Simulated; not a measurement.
# Pt2Cr2S4, r2SCAN +U: a self-consistent calculation at fixed positions

Program: an electronic-structure code (development build), plane waves with its own PAW datasets. The cell is a known structure type with other elements put in, at an estimated volume. It was generated, and needn't be a real material.

## Input

Lengths are in Å, energies in eV and positions fractional. Keys for the starting density, mixing and convergence are left out.

```yaml
crystal:
  lattice:
    - [3.39894389, 5.88713072, 0.0]
    - [-1.69947195, 2.94356536, 0.0]
    - [0.0, -1.96237691, 6.6348125]
  atoms:
    - { symbol: Pt, position: [0.078, 0.156, 0.468] }
    - { symbol: Pt, position: [0.578, 0.156, 0.468] }
    - { symbol: Cr, position: [0.0, 0.0, 0.0] }
    - { symbol: Cr, position: [0.5, 0.0, 0.0] }
    - { symbol: S, position: [0.13565, 0.2713, 0.8139] }
    - { symbol: S, position: [0.63565, 0.2713, 0.8139] }
    - { symbol: S, position: [0.36705, 0.7341, 0.2023] }
    - { symbol: S, position: [0.86705, 0.7341, 0.2023] }
kpoints:
  mp_grid: { grid: [3, 6, 3], shift: [0.0, 0.0, 0.0] }
magnetization:
  spin_polarized: true
scf:
  occupations: { method: tetrahedron }
hamiltonian:
  pseudopotentials: { kind: paw }
  xc: r2scan
  hubbard:
    projectors: all-electron-ortho-atomic
    sites: [{ species: Cr, l: d, u: 4.94, j: 0.86 }]
basis:
  ecutwfc: 500
```

## Result

- Free energy: -35460.8161 eV per cell, -4432.6020 eV per atom (its zero depends on the PAW datasets)
- Valence electrons: 88
- k-points at the start of the run: 28
- Spin: collinear
- Total spin moment of the cell: about 4.0 μB

Electrons near each atom are the smooth valence density's integral over a sphere (radii in Å: Pt 1.40, Cr 1.40, S 1.32). The spheres may overlap, only waves up to 11 Å⁻¹ are summed, and the values aren't ionic charges. The spin moments are the program's own, from other spheres that don't overlap.

| Atom | Electrons | Spin moment, μB |
|---|---|---|
| Pt 1 | 16.84 | -0.60 |
| Pt 2 | 16.84 | -0.60 |
| Cr 3 | 13.67 | 2.72 |
| Cr 4 | 13.67 | 2.72 |
| S 5 | 5.69 | -0.14 |
| S 6 | 5.69 | -0.14 |
| S 7 | 5.58 | -0.18 |
| S 8 | 5.58 | -0.18 |

Long-wave Fourier components of the smooth valence density, as its integral over the cell times exp(-iG·r), in electrons:

| h k l | d, Å | Re | Im |
|---|---|---|---|
| 0 0 1 | 6.635 | 0.67 | -6.67 |
| 0 0 2 | 3.317 | 32.6 | 10.2 |
| 2 0 0 | 2.912 | 28.8 | -17.5 |
| 0 1 0 | 2.912 | 28.8 | -17.5 |
| 2 1 -1 | 2.912 | 28.8 | 17.5 |
| 2 0 -1 | 2.823 | 1.11 | 18.6 |
| 2 1 0 | 2.823 | 1.12 | -18.6 |
| 0 1 -1 | 2.823 | 1.11 | 18.6 |
| 2 0 1 | 2.534 | 10.2 | 12.4 |
| 2 1 -2 | 2.534 | 10.2 | -12.4 |
| 0 1 1 | 2.534 | 10.2 | 12.4 |
| 2 0 -2 | 2.367 | 15.2 | -16.7 |
| 0 1 -2 | 2.367 | 15.2 | -16.7 |
| 2 1 1 | 2.367 | 15.2 | 16.7 |

This state isn't known to be the ground state.
